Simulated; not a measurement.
# Cl6BiCs2, r2SCAN: a self-consistent calculation at fixed positions

Program: an electronic-structure code (development build), plane waves with its own PAW datasets. The cell is a known structure type with other elements put in, then strained and with its atoms displaced. It was generated, and needn't be a real material.

## Input

Lengths are in Å, energies in eV and positions fractional. Keys for the starting density, mixing and convergence are left out.

```yaml
crystal:
  lattice:
    - [-0.055753, 5.299113, 5.407874]
    - [5.180063, -0.02484, 5.37696]
    - [5.027396, 5.115533, 0.127826]
  atoms:
    - { symbol: Cl, position: [0.752003, 0.233767, 0.242244] }
    - { symbol: Cl, position: [0.248426, 0.732188, 0.268814] }
    - { symbol: Cl, position: [0.249727, 0.756171, 0.764151] }
    - { symbol: Cl, position: [0.749841, 0.244637, 0.756734] }
    - { symbol: Cl, position: [0.276038, 0.251326, 0.723087] }
    - { symbol: Cl, position: [0.750551, 0.757543, 0.276969] }
    - { symbol: Bi, position: [0.008724, 0.990905, 0.005044] }
    - { symbol: Cs, position: [0.263784, 0.247027, 0.246748] }
    - { symbol: Cs, position: [0.755253, 0.770432, 0.725066] }
kpoints:
  mp_grid: { grid: [3, 3, 3], shift: [0.5, 0.5, 0.0] }
magnetization:
  spin_polarized: false
scf:
  occupations: { method: fermi_dirac }
  lower_state_search: "off"
hamiltonian:
  pseudopotentials: { kind: paw }
  xc: r2scan
basis:
  ecutwfc: 500
```

## Result

- Free energy: -30298.0287 eV per cell, -3366.4476 eV per atom (its zero depends on the PAW datasets)
- Energy extrapolated to zero smearing: -30297.9795 eV per cell
- Valence electrons: 75
- k-points at the start of the run: 14
- Spin: not polarised

Electrons near each atom are the smooth valence density's integral over a sphere (radii in Å: Cl 1.28, Bi 1.40, Cs 1.40). The spheres may overlap, only waves up to 11 Å⁻¹ are summed, and the values aren't ionic charges.

| Atom | Electrons |
|---|---|
| Cl 1 | 6.23 |
| Cl 2 | 6.18 |
| Cl 3 | 6.23 |
| Cl 4 | 6.18 |
| Cl 5 | 6.16 |
| Cl 6 | 6.20 |
| Bi 7 | 12.68 |
| Cs 8 | 6.68 |
| Cs 9 | 6.69 |

Long-wave Fourier components of the smooth valence density, as its integral over the cell times exp(-iG·r), in electrons:

| h k l | d, Å | Re | Im |
|---|---|---|---|
| 1 0 0 | 6.136 | 11.1 | -0.56 |
| 0 1 0 | 6.091 | 13.8 | 0.59 |
| 1 1 1 | 6.045 | 15.4 | -0.53 |
| 0 0 1 | 5.854 | 9.55 | -0.42 |
| 1 1 0 | 5.326 | 10.9 | 3.87 |
| 1 0 1 | 5.215 | 10.7 | -1.72 |
| 0 1 1 | 5.128 | 10.8 | -0.62 |
| 2 1 1 | 3.784 | 8.99 | 0.20 |
| 1 -1 0 | 3.733 | 8.76 | -0.66 |
| 1 2 1 | 3.730 | 9.20 | 1.12 |
| 0 1 -1 | 3.670 | 8.63 | -1.01 |
| 1 0 -1 | 3.659 | 8.80 | -0.10 |
| 1 1 2 | 3.584 | 8.28 | -0.15 |
| 2 2 1 | 3.227 | 10.0 | -0.05 |

This state isn't known to be the ground state.
